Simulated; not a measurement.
# Lu2S2, a composed functional: a self-consistent calculation at fixed positions

Program: an electronic-structure code (development build), plane waves with its own PAW datasets. The cell is a known structure type with other elements put in, at an estimated volume. It was generated, and needn't be a real material.

## Input

Lengths are in Å, energies in eV and positions fractional. Keys for the starting density, mixing and convergence are left out.

```yaml
crystal:
  lattice:
    - [4.067646, 0.0, 0.0]
    - [-2.033823, 3.522687, 0.0]
    - [0.0, 0.0, 6.664176]
  atoms:
    - { symbol: Lu, position: [0.33333, 0.66667, 0.0] }
    - { symbol: Lu, position: [0.66666, 0.33333, 0.5] }
    - { symbol: S, position: [0.33333, 0.66667, 0.375] }
    - { symbol: S, position: [0.66666, 0.33333, 0.875] }
kpoints:
  mp_grid: { grid: [3, 3, 2], shift: [0, 0, 0] }
magnetization:
  spin_polarized: false
scf:
  occupations: { method: fermi_dirac }
hamiltonian:
  pseudopotentials: { kind: paw }
  xc: { preset: r2scan0, exx: 0.072 }
basis:
  ecutwfc: 500
```

## Result

The hybrid ran on the mesh above. Its free energy and density were then corrected to a 5×5×3 mesh, by adding the change that an r2SCAN run showed between the two meshes.

- Free energy: -31302.1360 eV per cell, -7825.5340 eV per atom (its zero depends on the PAW datasets)
- Valence electrons: 62
- k-points at the start of the run: 6
- Spin: not polarised

Electrons near each atom are the smooth valence density's integral over a sphere (radii in Å: Lu 1.40, S 1.32). The spheres may overlap, only waves up to 11 Å⁻¹ are summed, and the values aren't ionic charges.

| Atom | Electrons |
|---|---|
| Lu 1 | 23.11 |
| Lu 2 | 23.11 |
| S 3 | 5.69 |
| S 4 | 5.69 |

Long-wave Fourier components of the smooth valence density, as the integral over the cell of the density times exp(-iG·r), in electrons:

| h k l | d, Å | Re | Im |
|---|---|---|---|
| 0 1 0 | 3.523 | -22.0 | 0.00 |
| 1 0 0 | 3.523 | -22.0 | 0.00 |
| 1 -1 0 | 3.523 | -22.0 | 0.00 |
| 0 0 2 | 3.332 | 36.5 | 6.31 |
| 0 1 1 | 3.114 | 3.54 | 26.9 |
| 0 1 -1 | 3.114 | -3.54 | 26.9 |
| 1 0 1 | 3.114 | -3.54 | -26.9 |
| 1 0 -1 | 3.114 | 3.54 | -26.9 |
| 1 -1 1 | 3.114 | 3.54 | 26.9 |
| 1 -1 -1 | 3.114 | -3.54 | 26.9 |
| 0 1 2 | 2.421 | -14.9 | -1.70 |
| 0 1 -2 | 2.421 | -14.9 | 1.70 |
| 1 0 2 | 2.421 | -14.9 | -1.70 |
| 1 0 -2 | 2.421 | -14.9 | 1.70 |

This state isn't known to be the ground state.
